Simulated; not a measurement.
# Mg2Na2Sb2, LDA with spin-orbit coupling: a self-consistent calculation at fixed positions

Program: an electronic-structure code (development build), plane waves with its own PAW datasets. The cell matches entry 9008323 of the Crystallography Open Database, at 1.037 times its volume per atom.

## Input

Lengths are in Å, energies in eV and positions fractional. Keys for the starting density, mixing and convergence are left out.

```yaml
crystal:
  lattice:
    - [4.70983, 0.0, 0.0]
    - [0.0, 4.70983, 0.0]
    - [0.0, 0.0, 7.733312]
  atoms:
    - { symbol: Mg, position: [0.0, 0.0, 0.0] }
    - { symbol: Mg, position: [0.5, 0.5, 0.0] }
    - { symbol: Na, position: [0.5, 0.0, 0.63839] }
    - { symbol: Na, position: [0.0, 0.5, 0.36161] }
    - { symbol: Sb, position: [0.5, 0.0, 0.22429] }
    - { symbol: Sb, position: [0.0, 0.5, 0.77571] }
kpoints:
  mp_grid: { grid: [4, 4, 3], shift: [0.5, 0.5, 0.0] }
magnetization:
  noncollinear: true
  spin_orbit: true
scf:
  occupations: { method: fermi_dirac }
hamiltonian:
  pseudopotentials: { kind: paw_fr }
  xc: lda
basis:
  ecutwfc: 420
```

## Result

- Free energy: -19415.9991 eV per cell, -3235.9998 eV per atom (its zero depends on the PAW datasets)
- Energy extrapolated to zero smearing: -19415.9988 eV per cell
- Valence electrons: 68
- k-points at the start of the run: 6
- Spin: spinor wavefunctions, with every site's spin moment under 0.01 μB

Electrons near each atom are the smooth valence density's integral over a sphere (radii in Å: Mg 1.40, Na 1.40, Sb 1.40). The spheres may overlap, only waves up to 11 Å⁻¹ are summed, and the values aren't ionic charges.

| Atom | Electrons |
|---|---|
| Mg 1 | 8.88 |
| Mg 2 | 8.88 |
| Na 3 | 8.19 |
| Na 4 | 8.19 |
| Sb 5 | 13.20 |
| Sb 6 | 13.20 |

Long-wave Fourier components of the smooth valence density, as its integral over the cell times exp(-iG·r), in electrons:

| h k l | d, Å | Re | Im |
|---|---|---|---|
| 0 0 1 | 7.733 | 12.1 | 0.00 |
| 0 1 1 | 4.022 | 0.00 | -10.6 |
| 0 1 -1 | 4.022 | 0.00 | 10.6 |
| 1 0 1 | 4.022 | 0.00 | 10.6 |
| 1 0 -1 | 4.022 | 0.00 | -10.6 |
| 0 0 2 | 3.867 | -7.18 | 0.00 |
| 1 1 0 | 3.330 | -18.4 | 0.00 |
| 1 -1 0 | 3.330 | -18.4 | 0.00 |
| 1 1 1 | 3.059 | 20.0 | 0.00 |
| 1 1 -1 | 3.059 | 20.0 | 0.00 |
| 1 -1 1 | 3.059 | 20.0 | 0.00 |
| 1 -1 -1 | 3.059 | 20.0 | 0.00 |
| 0 1 2 | 2.989 | 0.00 | -18.7 |
| 0 1 -2 | 2.989 | 0.00 | 18.7 |

This state isn't known to be the ground state.
